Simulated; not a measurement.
# O4K2F2S2, a composed functional: a self-consistent calculation at fixed positions

Program: an electronic-structure code (development build), plane waves with its own PAW datasets. The cell is strained, with displaced atoms. It was generated, and needn't be a real material.

## Input

Lengths are in Å, energies in eV and positions fractional. Keys for the starting density, mixing and convergence are left out.

```yaml
crystal:
  lattice:
    - [6.999144, -0.037107, 0.017033]
    - [-0.030183, 5.685683, -0.012621]
    - [-1.415223, -0.002328, 4.490319]
  atoms:
    - { symbol: O, position: [0.678197, 0.043951, 0.327071] }
    - { symbol: O, position: [0.306997, 0.539745, 0.665731] }
    - { symbol: O, position: [0.299555, 0.970888, 0.675109] }
    - { symbol: O, position: [0.687338, 0.45756, 0.31508] }
    - { symbol: K, position: [0.287968, 0.248237, 0.155309] }
    - { symbol: K, position: [0.713773, 0.745632, 0.84114] }
    - { symbol: F, position: [0.894904, 0.242873, 0.789667] }
    - { symbol: F, position: [0.113239, 0.769757, 0.21538] }
    - { symbol: S, position: [0.832269, 0.256802, 0.444991] }
    - { symbol: S, position: [0.16823, 0.750713, 0.560719] }
kpoints:
  mp_grid: { grid: [2, 2, 2], shift: [0, 0, 0] }
magnetization:
  spin_polarized: false
scf:
  occupations: { method: gaussian, width: 0.0119 }
hamiltonian:
  pseudopotentials: { kind: paw }
  xc: { exchange: pbe, correlation: pbe, exx: { coeff: 0.448 } }
basis:
  ecutwfc: 420
```

## Result

The hybrid ran on the mesh above. Its free energy and density were then corrected to a 3×3×4 mesh, by adding the change that a PBE run showed between the two meshes.

- Free energy: -8771.7041 eV per cell, -877.1704 eV per atom (its zero depends on the PAW datasets)
- Valence electrons: 68
- k-points at the start of the run: 8
- Spin: not polarised

Electrons near each atom are the smooth valence density's integral over a sphere (radii in Å: O 0.95, K 1.40, F 0.96, S 1.32). The spheres may overlap, only waves up to 11 Å⁻¹ are summed, and the values aren't ionic charges.

| Atom | Electrons |
|---|---|
| O 1 | 5.80 |
| O 2 | 5.86 |
| O 3 | 5.86 |
| O 4 | 5.86 |
| K 5 | 7.82 |
| K 6 | 7.81 |
| F 7 | 6.90 |
| F 8 | 6.90 |
| S 9 | 7.77 |
| S 10 | 7.95 |

Long-wave Fourier components of the smooth valence density, as its integral over the cell times exp(-iG·r), in electrons:

| h k l | d, Å | Re | Im |
|---|---|---|---|
| 1 0 0 | 6.680 | 2.89 | -0.63 |
| 0 1 0 | 5.685 | 0.93 | -0.64 |
| 0 0 1 | 4.494 | -6.81 | -0.13 |
| 1 0 -1 | 4.383 | -1.24 | -0.59 |
| 1 -1 0 | 4.354 | -5.40 | -1.26 |
| 1 1 0 | 4.305 | 6.70 | -0.72 |
| 0 1 -1 | 3.533 | 5.03 | 0.07 |
| 0 1 1 | 3.518 | -4.62 | -0.38 |
| 1 -1 -1 | 3.477 | 23.1 | -0.90 |
| 1 1 -1 | 3.466 | -21.3 | -0.10 |
| 2 0 0 | 3.340 | -24.1 | -1.26 |
| 1 0 1 | 3.300 | 2.96 | 1.49 |
| 2 0 -1 | 3.172 | 19.8 | 0.88 |
| 2 -1 0 | 2.894 | -15.1 | -0.52 |

This state isn't known to be the ground state.
